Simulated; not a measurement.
# Sr4S8Sn2, PBE: a self-consistent calculation at fixed positions

Program: an electronic-structure code (development build), plane waves with its own PAW datasets. The cell is a crystal's, with a point defect. It was generated, and needn't be a real material.

## Input

Lengths are in Å, energies in eV and positions fractional. Keys for the starting density, mixing and convergence are left out.

```yaml
crystal:
  lattice:
    - [-9.84668, -0.146778, 0.273285]
    - [-0.175047, -5.465118, 3.735381]
    - [-0.023355, 5.211067, 3.373729]
  atoms:
    - { symbol: Sr, position: [0.99094, 0.204378, 0.215457] }
    - { symbol: Sr, position: [0.479774, 0.222142, 0.208522] }
    - { symbol: S, position: [0.745989, 0.486862, 0.86983] }
    - { symbol: Sr, position: [0.245627, 0.87617, 0.470462] }
    - { symbol: Sn, position: [0.751282, 0.896084, 0.469302] }
    - { symbol: Sn, position: [0.256923, 0.434439, 0.899778] }
    - { symbol: S, position: [0.941533, 0.092866, 0.634807] }
    - { symbol: S, position: [0.073673, 0.65256, 0.117424] }
    - { symbol: S, position: [0.567442, 0.097672, 0.641792] }
    - { symbol: Sr, position: [0.452936, 0.64981, 0.103092] }
    - { symbol: S, position: [0.745725, 0.523135, 0.377834] }
    - { symbol: S, position: [0.234274, 0.396457, 0.508785] }
    - { symbol: S, position: [0.759104, 0.944985, 0.096325] }
    - { symbol: S, position: [0.250087, 0.103394, 0.969639] }
kpoints:
  mp_grid: { grid: [2, 3, 3], shift: [0.0, 0.5, 0.5] }
magnetization:
  spin_polarized: false
scf:
  occupations: { method: cold, width: 0.0459 }
  lower_state_search: "off"
hamiltonian:
  pseudopotentials: { kind: paw }
  xc: pbe
basis:
  ecutwfc: 420
```

## Result

- Free energy: -33448.5310 eV per cell, -2389.1808 eV per atom (its zero depends on the PAW datasets)
- Energy extrapolated to zero smearing: -33448.5314 eV per cell
- Valence electrons: 116
- k-points at the start of the run: 10
- Spin: not polarised

Electrons near each atom are the smooth valence density's integral over a sphere (radii in Å: Sr 1.40, S 1.32, Sn 1.40). The spheres may overlap, only waves up to 11 Å⁻¹ are summed, and the values aren't ionic charges.

| Atom | Electrons |
|---|---|
| Sr 1 | 8.02 |
| Sr 2 | 8.10 |
| S 3 | 4.91 |
| Sr 4 | 8.09 |
| Sn 5 | 12.63 |
| Sn 6 | 12.75 |
| S 7 | 5.32 |
| S 8 | 5.37 |
| S 9 | 5.41 |
| Sr 10 | 8.27 |
| S 11 | 5.26 |
| S 12 | 5.38 |
| S 13 | 5.26 |
| S 14 | 5.48 |

Long-wave Fourier components of the smooth valence density, as its integral over the cell times exp(-iG·r), in electrons:

| h k l | d, Å | Re | Im |
|---|---|---|---|
| 1 0 0 | 9.833 | -2.93 | -4.82 |
| 0 1 0 | 6.097 | 3.24 | -6.66 |
| 0 0 1 | 5.724 | 1.42 | -13.3 |
| 1 1 0 | 5.331 | -5.44 | 13.1 |
| 0 1 -1 | 5.327 | -24.6 | -3.32 |
| 1 -1 0 | 5.044 | 12.1 | 16.1 |
| 1 0 1 | 5.012 | 1.30 | -14.2 |
| 2 0 0 | 4.916 | -22.6 | 2.35 |
| 1 0 -1 | 4.884 | -8.83 | -15.4 |
| 1 1 -1 | 4.736 | 4.69 | 2.79 |
| 1 -1 1 | 4.633 | 1.61 | 2.13 |
| 2 1 0 | 3.948 | 5.72 | -11.3 |
| 2 0 1 | 3.785 | 11.1 | -10.0 |
| 2 -1 0 | 3.717 | 1.69 | 11.7 |

This state isn't known to be the ground state.
